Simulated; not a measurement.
# OPd, PBE: a self-consistent calculation at fixed positions

Program: an electronic-structure code (development build), plane waves with its own PAW datasets. The system is an isolated atom, molecule or cluster in a periodic box.

## Input

Lengths are in Å, energies in eV and positions fractional. Keys for the starting density, mixing and convergence are left out.

```yaml
crystal:
  lattice:
    - [6.983194, 0.0, 0.0]
    - [0.0, 8.49735, 0.0]
    - [0.0, 0.0, 9.910273]
  atoms:
    - { symbol: O, position: [0.471652, 0.182752, 0.501081] }
    - { symbol: Pd, position: [0.480246, 0.091541, 0.303656] }
kpoints:
  mp_grid: { grid: [1, 1, 1], shift: [0.0, 0.0, 0.0] }
magnetization:
  spin_polarized: false
scf:
  occupations: { method: fermi_dirac }
  lower_state_search: "off"
hamiltonian:
  pseudopotentials: { kind: paw }
  xc: pbe
basis:
  ecutwfc: 420
```

## Result

- Free energy: -7533.3486 eV per cell, -3766.6743 eV per atom (its zero depends on the PAW datasets)
- Energy extrapolated to zero smearing: -7533.1573 eV per cell
- Valence electrons: 24
- k-points at the start of the run: 1
- Spin: not polarised

Electrons near each atom are the smooth valence density's integral over a sphere (radii in Å: O 0.95, Pd 1.40). The spheres may overlap, only waves up to 11 Å⁻¹ are summed, and the values aren't ionic charges.

| Atom | Electrons |
|---|---|
| O 1 | 5.25 |
| Pd 2 | 16.83 |

Long-wave Fourier components of the smooth valence density, as its integral over the cell times exp(-iG·r), in electrons:

| h k l | d, Å | Re | Im |
|---|---|---|---|
| 0 0 1 | 9.910 | -11.8 | -15.9 |
| 0 1 0 | 8.497 | 16.4 | -14.6 |
| 1 0 0 | 6.983 | -21.8 | -3.05 |
| 0 1 1 | 6.451 | -15.1 | -4.41 |
| 0 1 -1 | 6.451 | 1.32 | 20.8 |
| 1 0 1 | 5.708 | 8.94 | 16.2 |
| 1 0 -1 | 5.708 | 12.6 | -12.9 |
| 1 1 0 | 5.395 | -16.9 | 11.3 |
| 1 -1 0 | 5.395 | -13.1 | -15.3 |
| 0 0 2 | 4.955 | -6.22 | 9.40 |
| 1 1 1 | 4.738 | 13.6 | 5.90 |
| 1 1 -1 | 4.738 | 1.43 | -19.1 |
| 1 -1 1 | 4.738 | -3.86 | 19.0 |
| 1 -1 -1 | 4.738 | 14.0 | -2.22 |

This state isn't known to be the ground state.
